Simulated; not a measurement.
# SmBr3Cs, PBEsol +U with spin-orbit coupling: a self-consistent calculation at fixed positions

Program: an electronic-structure code (development build), plane waves with its own PAW datasets. The cell is a known structure type with other elements put in, at an estimated volume. It was generated, and needn't be a real material.

## Input

Lengths are in Å, energies in eV and positions fractional. Keys for the starting density, mixing and convergence are left out.

```yaml
crystal:
  lattice:
    - [6.2895381, 0.0, 0.0]
    - [0.0, 6.2895381, 0.0]
    - [0.0, 0.0, 6.2895381]
  atoms:
    - { symbol: Sm, position: [0.0, 0.0, 0.0] }
    - { symbol: Br, position: [0.5, 0.0, 0.0] }
    - { symbol: Br, position: [0.0, 0.5, 0.0] }
    - { symbol: Br, position: [0.0, 0.0, 0.5] }
    - { symbol: Cs, position: [0.5, 0.5, 0.5] }
kpoints:
  mp_grid: { grid: [3, 3, 3], shift: [0.0, 0.0, 0.0] }
magnetization:
  noncollinear: true
  spin_orbit: true
scf:
  occupations: { method: gaussian, width: 0.0538 }
hamiltonian:
  pseudopotentials: { kind: paw_fr }
  xc: pbesol
  hubbard:
    projectors: all-electron-ortho-atomic
    sites: [{ species: Sm, l: f, u_eff: 2.62 }]
    double_counting: amf
basis:
  ecutwfc: 420
```

## Result

- Free energy: -21962.6452 eV per cell, -4392.5290 eV per atom (its zero depends on the PAW datasets)
- Energy extrapolated to zero smearing: -21962.6452 eV per cell
- Valence electrons: 46
- k-points at the start of the run: 4
- Spin: spinor wavefunctions, with every site's spin moment under 0.01 μB

Electrons near each atom are the smooth valence density's integral over a sphere (radii in Å: Sm 1.40, Br 1.40, Cs 1.40). The spheres may overlap, only waves up to 11 Å⁻¹ are summed, and the values aren't ionic charges.

| Atom | Electrons |
|---|---|
| Sm 1 | 13.69 |
| Br 2 | 6.06 |
| Br 3 | 6.06 |
| Br 4 | 6.06 |
| Cs 5 | 6.66 |

Eigenvalues of the Hubbard occupation matrices (spin and orbital together):

- Sm 1 4f: 0.00 0.00 0.00 0.00 0.00 0.00 0.01 0.01 1.00 1.00 1.00 1.00 1.00 1.00

Long-wave Fourier components of the smooth valence density, as its integral over the cell times exp(-iG·r), in electrons:

| h k l | d, Å | Re | Im |
|---|---|---|---|
| 0 0 1 | 6.290 | 12.6 | 0.00 |
| 0 1 0 | 6.290 | 12.6 | 0.00 |
| 1 0 0 | 6.290 | 12.6 | 0.00 |
| 0 1 1 | 4.447 | 11.9 | 0.00 |
| 0 1 -1 | 4.447 | 11.9 | 0.00 |
| 1 0 1 | 4.447 | 11.9 | 0.00 |
| 1 0 -1 | 4.447 | 11.9 | 0.00 |
| 1 1 0 | 4.447 | 11.9 | 0.00 |
| 1 -1 0 | 4.447 | 11.9 | 0.00 |
| 1 1 1 | 3.631 | -5.49 | 0.00 |
| 1 1 -1 | 3.631 | -5.49 | 0.00 |
| 1 -1 1 | 3.631 | -5.49 | 0.00 |
| 1 -1 -1 | 3.631 | -5.49 | 0.00 |
| 0 0 2 | 3.145 | 21.9 | 0.00 |

A later search on this cell and these settings reached a state 221 meV per atom lower, so the state above isn't the ground state. An open f shell has many self-consistent states, and a run often ends in a higher one.
